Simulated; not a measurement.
# P6Sr2, a composed functional: a self-consistent calculation at fixed positions

Program: an electronic-structure code (development build), plane waves with its own PAW datasets. The cell matches entry 1531295 of the Crystallography Open Database, at 1.034 times its volume per atom.

## Input

Lengths are in Å, energies in eV and positions fractional. Keys for the starting density, mixing and convergence are left out.

```yaml
crystal:
  lattice:
    - [4.651481, 3.685183, 0.0]
    - [4.651481, -3.685183, 0.0]
    - [2.28992, 0.0, -5.279044]
  atoms:
    - { symbol: P, position: [0.0105, 0.0105, 0.6906] }
    - { symbol: P, position: [0.9895, 0.9895, 0.3094] }
    - { symbol: Sr, position: [0.3382, 0.3382, 0.8523] }
    - { symbol: Sr, position: [0.6618, 0.6618, 0.1477] }
    - { symbol: P, position: [0.3964, 0.8844, 0.6795] }
    - { symbol: P, position: [0.1156, 0.6036, 0.3205] }
    - { symbol: P, position: [0.6036, 0.1156, 0.3205] }
    - { symbol: P, position: [0.8844, 0.3964, 0.6795] }
kpoints:
  mp_grid: { grid: [2, 2, 2], shift: [0, 0, 0] }
magnetization:
  spin_polarized: false
scf:
  occupations: { method: fermi_dirac }
hamiltonian:
  pseudopotentials: { kind: paw }
  xc: { preset: r2scan0, exx: 0.073 }
basis:
  ecutwfc: 500
```

## Result

The hybrid ran on the mesh above. Its free energy and density were then corrected to a 3×3×4 mesh, by adding the change that an r2SCAN run showed between the two meshes.

- Free energy: -11670.8757 eV per cell, -1458.8595 eV per atom (its zero depends on the PAW datasets)
- Valence electrons: 50
- k-points at the start of the run: 6
- Spin: not polarised

Electrons near each atom are the smooth valence density's integral over a sphere (radii in Å: P 1.39, Sr 1.40). The spheres may overlap, only waves up to 11 Å⁻¹ are summed, and the values aren't ionic charges.

| Atom | Electrons |
|---|---|
| P 1 | 4.73 |
| P 2 | 4.73 |
| Sr 3 | 8.02 |
| Sr 4 | 8.02 |
| P 5 | 4.67 |
| P 6 | 4.67 |
| P 7 | 4.67 |
| P 8 | 4.67 |

Long-wave Fourier components of the smooth valence density, as its integral over the cell times exp(-iG·r), in electrons:

| h k l | d, Å | Re | Im |
|---|---|---|---|
| 0 1 0 | 5.578 | -0.98 | 0.00 |
| 1 0 0 | 5.578 | -0.98 | 0.00 |
| 0 0 1 | 5.279 | 0.07 | 0.00 |
| 0 1 1 | 4.456 | 2.88 | 0.00 |
| 1 0 1 | 4.456 | 2.88 | 0.00 |
| 1 1 0 | 4.267 | -2.09 | 0.00 |
| 1 1 1 | 4.246 | -2.32 | 0.00 |
| 1 -1 0 | 3.685 | 6.09 | 0.00 |
| 0 1 -1 | 3.416 | -12.0 | 0.00 |
| 1 0 -1 | 3.416 | -12.0 | 0.00 |
| 1 -1 1 | 3.022 | 7.42 | 0.00 |
| 1 -1 -1 | 3.022 | 7.42 | 0.00 |
| 1 2 1 | 2.830 | 4.71 | 0.00 |
| 2 1 1 | 2.830 | 4.71 | 0.00 |

This state isn't known to be the ground state.
